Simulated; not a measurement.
# LuBi2O4BrCl, r2SCAN: a self-consistent calculation at fixed positions

Program: an electronic-structure code (development build), plane waves with its own PAW datasets. The cell is a crystal's, with a point defect. It was generated, and needn't be a real material.

## Input

Lengths are in Å, energies in eV and positions fractional. Keys for the starting density, mixing and convergence are left out.

```yaml
crystal:
  lattice:
    - [3.963161, 0.010906, -0.000577]
    - [0.010906, 3.955692, -0.042282]
    - [-0.00137, -0.1004, 9.368935]
  atoms:
    - { symbol: Lu, position: [0.999172, 0.999308, 0.994321] }
    - { symbol: Bi, position: [0.503069, 0.499183, 0.728796] }
    - { symbol: Bi, position: [0.498143, 0.485097, 0.269203] }
    - { symbol: O, position: [0.499085, 0.000609, 0.857078] }
    - { symbol: O, position: [0.999563, 0.497438, 0.85814] }
    - { symbol: O, position: [0.509905, 0.996798, 0.145092] }
    - { symbol: O, position: [0.003345, 0.490198, 0.142505] }
    - { symbol: Br, position: [0.001872, 0.998426, 0.495819] }
    - { symbol: Cl, position: [0.490434, 0.765355, 0.500443] }
kpoints:
  mp_grid: { grid: [5, 5, 2], shift: [0.5, 0.0, 0.0] }
magnetization:
  spin_polarized: false
scf:
  occupations: { method: cold, width: 0.0107 }
  lower_state_search: "off"
hamiltonian:
  pseudopotentials: { kind: paw }
  xc: r2scan
basis:
  ecutwfc: 500
```

## Result

- Free energy: -45715.6987 eV per cell, -5079.5221 eV per atom (its zero depends on the PAW datasets)
- Energy extrapolated to zero smearing: -45715.6986 eV per cell
- Valence electrons: 93
- k-points at the start of the run: 26
- Spin: not polarised

Electrons near each atom are the smooth valence density's integral over a sphere (radii in Å: Lu 1.40, Bi 1.40, O 0.95, Br 1.40, Cl 1.28). The spheres may overlap, only waves up to 11 Å⁻¹ are summed, and the values aren't ionic charges.

| Atom | Electrons |
|---|---|
| Lu 1 | 22.79 |
| Bi 2 | 12.76 |
| Bi 3 | 12.77 |
| O 4 | 5.69 |
| O 5 | 5.68 |
| O 6 | 5.68 |
| O 7 | 5.67 |
| Br 8 | 6.49 |
| Cl 9 | 6.83 |

Long-wave Fourier components of the smooth valence density, as its integral over the cell times exp(-iG·r), in electrons:

| h k l | d, Å | Re | Im |
|---|---|---|---|
| 0 0 1 | 9.367 | 22.1 | 0.59 |
| 0 0 2 | 4.684 | 4.51 | 1.47 |
| 1 0 0 | 3.963 | -0.67 | 0.06 |
| 0 1 0 | 3.955 | 4.45 | 3.40 |
| 0 1 -1 | 3.672 | 18.1 | -4.85 |
| 1 0 -1 | 3.650 | 22.2 | -0.10 |
| 1 0 1 | 3.650 | 22.0 | 1.09 |
| 0 1 1 | 3.616 | 16.3 | -3.75 |
| 0 0 3 | 3.122 | 0.07 | 2.03 |
| 0 1 -2 | 3.054 | 35.6 | 2.93 |
| 1 0 -2 | 3.026 | 31.9 | -1.83 |
| 1 0 2 | 3.025 | 32.4 | 1.31 |
| 0 1 2 | 2.990 | 35.2 | 5.97 |
| 1 1 0 | 2.807 | 16.1 | -2.43 |

This state isn't known to be the ground state.
